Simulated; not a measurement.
# Sn4I16, r2SCAN: a self-consistent calculation at fixed positions

Program: an electronic-structure code (development build), plane waves with its own PAW datasets. The cell is a crystal's, with a point defect. It was generated, and needn't be a real material. It carries a charge of +1 e.

## Input

Lengths are in Å, energies in eV and positions fractional. Keys for the starting density, mixing and convergence are left out.

```yaml
crystal:
  lattice:
    - [12.841447, 6.065127, 0.148363]
    - [0.219212, 11.69183, 0.333015]
    - [-0.009073, 0.166508, 5.978631]
  atoms:
    - { symbol: Sn, position: [0.997597, 0.994557, 0.002398] }
    - { symbol: Sn, position: [0.999339, 0.501108, 0.00842] }
    - { symbol: I, position: [0.495403, 0.25194, 0.010346] }
    - { symbol: Sn, position: [0.498345, 0.752468, 0.006803] }
    - { symbol: I, position: [0.128229, 0.061584, 0.256581] }
    - { symbol: I, position: [0.123443, 0.556148, 0.241693] }
    - { symbol: I, position: [0.632371, 0.306945, 0.243507] }
    - { symbol: I, position: [0.628096, 0.804906, 0.262407] }
    - { symbol: I, position: [0.375345, 0.189838, 0.253562] }
    - { symbol: I, position: [0.376423, 0.686922, 0.231272] }
    - { symbol: I, position: [0.872983, 0.440593, 0.257219] }
    - { symbol: I, position: [0.879266, 0.939872, 0.248977] }
    - { symbol: I, position: [0.122817, 0.317481, 0.747314] }
    - { symbol: I, position: [0.121364, 0.81394, 0.748213] }
    - { symbol: I, position: [0.622304, 0.060671, 0.753671] }
    - { symbol: I, position: [0.622752, 0.568709, 0.763131] }
    - { symbol: I, position: [0.376031, 0.442909, 0.754103] }
    - { symbol: I, position: [0.375452, 0.935408, 0.749446] }
    - { symbol: Sn, position: [0.87565, 0.179502, 0.754344] }
    - { symbol: I, position: [0.86836, 0.690812, 0.756137] }
kpoints:
  mp_grid: { grid: [2, 2, 3], shift: [0.5, 0.0, 0.0] }
magnetization:
  spin_polarized: false
scf:
  occupations: { method: fermi_dirac }
  lower_state_search: "off"
hamiltonian:
  pseudopotentials: { kind: paw }
  xc: r2scan
total_charge: 1
basis:
  ecutwfc: 500
```

## Result

- Free energy: -144606.1807 eV per cell, -7230.3090 eV per atom (its zero depends on the PAW datasets)
- Energy extrapolated to zero smearing: -144606.0750 eV per cell
- Valence electrons: 327
- k-points at the start of the run: 6
- Spin: not polarised

Electrons near each atom are the smooth valence density's integral over a sphere (radii in Å: Sn 1.40, I 1.40). The spheres may overlap, only waves up to 11 Å⁻¹ are summed, and the values aren't ionic charges.

| Atom | Electrons |
|---|---|
| Sn 1 | 12.50 |
| Sn 2 | 12.32 |
| I 3 | 15.12 |
| Sn 4 | 12.38 |
| I 5 | 15.04 |
| I 6 | 15.11 |
| I 7 | 15.06 |
| I 8 | 15.07 |
| I 9 | 15.09 |
| I 10 | 15.15 |
| I 11 | 15.09 |
| I 12 | 15.15 |
| I 13 | 15.09 |
| I 14 | 15.10 |
| I 15 | 15.06 |
| I 16 | 15.12 |
| I 17 | 15.08 |
| I 18 | 15.14 |
| Sn 19 | 12.05 |
| I 20 | 15.10 |

Long-wave Fourier components of the smooth valence density, as the integral over the cell of the density times exp(-iG·r), in electrons:

| h k l | d, Å | Re | Im |
|---|---|---|---|
| 1 0 0 | 12.725 | -4.84 | -1.28 |
| 1 1 0 | 10.758 | -3.42 | 3.57 |
| 0 1 0 | 10.468 | -1.23 | 2.16 |
| 2 1 0 | 6.984 | -1.65 | -1.72 |
| 1 -1 0 | 6.748 | 3.18 | -4.24 |
| 2 0 0 | 6.363 | 50.2 | -1.68 |
| 0 0 1 | 5.971 | 52.4 | -5.00 |
| 1 2 0 | 5.836 | 55.0 | 3.66 |
| 1 0 -1 | 5.415 | -6.41 | 2.02 |
| 1 0 1 | 5.396 | -2.18 | -2.99 |
| 2 2 0 | 5.379 | -1.70 | 4.41 |
| 1 1 1 | 5.336 | 1.50 | 2.33 |
| 0 1 1 | 5.308 | -8.28 | -0.01 |
| 0 2 0 | 5.234 | 0.35 | 1.65 |

This state isn't known to be the ground state.
